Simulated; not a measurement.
# Hf, B3LYP: a self-consistent calculation at fixed positions

Program: an electronic-structure code (development build), plane waves with its own PAW datasets. The system is an isolated atom, molecule or cluster in a periodic box.

## Input

Lengths are in Å, energies in eV and positions fractional. Keys for the starting density, mixing and convergence are left out.

```yaml
crystal:
  lattice:
    - [9.155793, 0.0, 0.0]
    - [0.0, 9.054082, 0.0]
    - [0.0, 0.0, 9.441159]
  atoms:
    - { symbol: Hf, position: [0.5, 0.5, 0.5], spin: 2.0 }
kpoints:
  mp_grid: { grid: [1, 1, 1], shift: [0, 0, 0] }
magnetization:
  spin_polarized: true
scf:
  occupations: { method: fermi_dirac }
hamiltonian:
  pseudopotentials: { kind: paw }
  xc: b3lyp
basis:
  ecutwfc: 420
```

## Result

- Free energy: -15728.3624 eV per cell, -15728.3624 eV per atom (its zero depends on the PAW datasets)
- Energy extrapolated to zero smearing: -15728.3624 eV per cell
- Valence electrons: 26
- k-points at the start of the run: 1
- Spin: collinear
- Total spin moment of the cell: about 2.0 μB

Electrons near each atom are the smooth valence density's integral over a sphere (radii in Å: Hf 1.40). The spheres may overlap, only waves up to 11 Å⁻¹ are summed, and the values aren't ionic charges. The spin moments are the program's own, from other spheres that don't overlap.

| Atom | Electrons | Spin moment, μB |
|---|---|---|
| Hf 1 | 23.69 | 2.00 |

Long-wave Fourier components of the smooth valence density, as its integral over the cell times exp(-iG·r), in electrons:

| h k l | d, Å | Re | Im |
|---|---|---|---|
| 0 0 1 | 9.441 | -24.6 | 0.00 |
| 1 0 0 | 9.156 | -24.5 | 0.00 |
| 0 1 0 | 9.054 | -24.5 | 0.00 |
| 1 0 1 | 6.573 | 23.4 | 0.00 |
| 1 0 -1 | 6.573 | 23.4 | 0.00 |
| 0 1 1 | 6.535 | 23.3 | 0.00 |
| 0 1 -1 | 6.535 | 23.3 | 0.00 |
| 1 1 0 | 6.438 | 23.3 | 0.00 |
| 1 -1 0 | 6.438 | 23.3 | 0.00 |
| 1 1 1 | 5.319 | -22.2 | 0.00 |
| 1 1 -1 | 5.319 | -22.2 | 0.00 |
| 1 -1 1 | 5.319 | -22.2 | 0.00 |
| 1 -1 -1 | 5.319 | -22.2 | 0.00 |
| 0 0 2 | 4.721 | 21.5 | 0.00 |

This state isn't known to be the ground state.
